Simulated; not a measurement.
# PbI3Hf, BLYP: a self-consistent calculation at fixed positions

Program: an electronic-structure code (development build), plane waves with its own PAW datasets. The cell is a known structure type with other elements put in, at an estimated volume. It was generated, and needn't be a real material.

## Input

Lengths are in Å, energies in eV and positions fractional. Keys for the starting density, mixing and convergence are left out.

```yaml
crystal:
  lattice:
    - [6.398016, 0.0, 0.0]
    - [0.0, 6.398016, 0.0]
    - [0.0, 0.0, 6.398016]
  atoms:
    - { symbol: Pb, position: [0.5, 0.5, 0.5] }
    - { symbol: I, position: [0.0, 0.5, 0.5] }
    - { symbol: I, position: [0.5, 0.0, 0.5] }
    - { symbol: I, position: [0.5, 0.5, 0.0] }
    - { symbol: Hf, position: [0.0, 0.0, 0.0] }
kpoints:
  mp_grid: { grid: [3, 3, 3], shift: [0.5, 0.5, 0.5] }
magnetization:
  spin_polarized: false
scf:
  occupations: { method: fermi_dirac }
  lower_state_search: "off"
hamiltonian:
  pseudopotentials: { kind: paw }
  xc: blyp
basis:
  ecutwfc: 420
```

## Result

- Free energy: -50269.8562 eV per cell, -10053.9712 eV per atom (its zero depends on the PAW datasets)
- Energy extrapolated to zero smearing: -50269.7032 eV per cell
- Valence electrons: 91
- k-points at the start of the run: 4
- Spin: not polarised

Electrons near each atom are the smooth valence density's integral over a sphere (radii in Å: Pb 1.40, I 1.40, Hf 1.40). The spheres may overlap, only waves up to 11 Å⁻¹ are summed, and the values aren't ionic charges.

| Atom | Electrons |
|---|---|
| Pb 1 | 11.81 |
| I 2 | 15.09 |
| I 3 | 15.09 |
| I 4 | 15.09 |
| Hf 5 | 23.41 |

Long-wave Fourier components of the smooth valence density, as its integral over the cell times exp(-iG·r), in electrons:

| h k l | d, Å | Re | Im |
|---|---|---|---|
| 0 0 1 | 6.398 | -3.64 | 0.00 |
| 0 1 0 | 6.398 | -3.64 | 0.00 |
| 1 0 0 | 6.398 | -3.64 | 0.00 |
| 0 1 1 | 4.524 | 17.7 | 0.00 |
| 0 1 -1 | 4.524 | 17.7 | 0.00 |
| 1 0 1 | 4.524 | 17.7 | 0.00 |
| 1 0 -1 | 4.524 | 17.7 | 0.00 |
| 1 1 0 | 4.524 | 17.7 | 0.00 |
| 1 -1 0 | 4.524 | 17.7 | 0.00 |
| 1 1 1 | 3.694 | 46.0 | 0.00 |
| 1 1 -1 | 3.694 | 46.0 | 0.00 |
| 1 -1 1 | 3.694 | 46.0 | 0.00 |
| 1 -1 -1 | 3.694 | 46.0 | 0.00 |
| 0 0 2 | 3.199 | 57.9 | 0.00 |

This state isn't known to be the ground state.
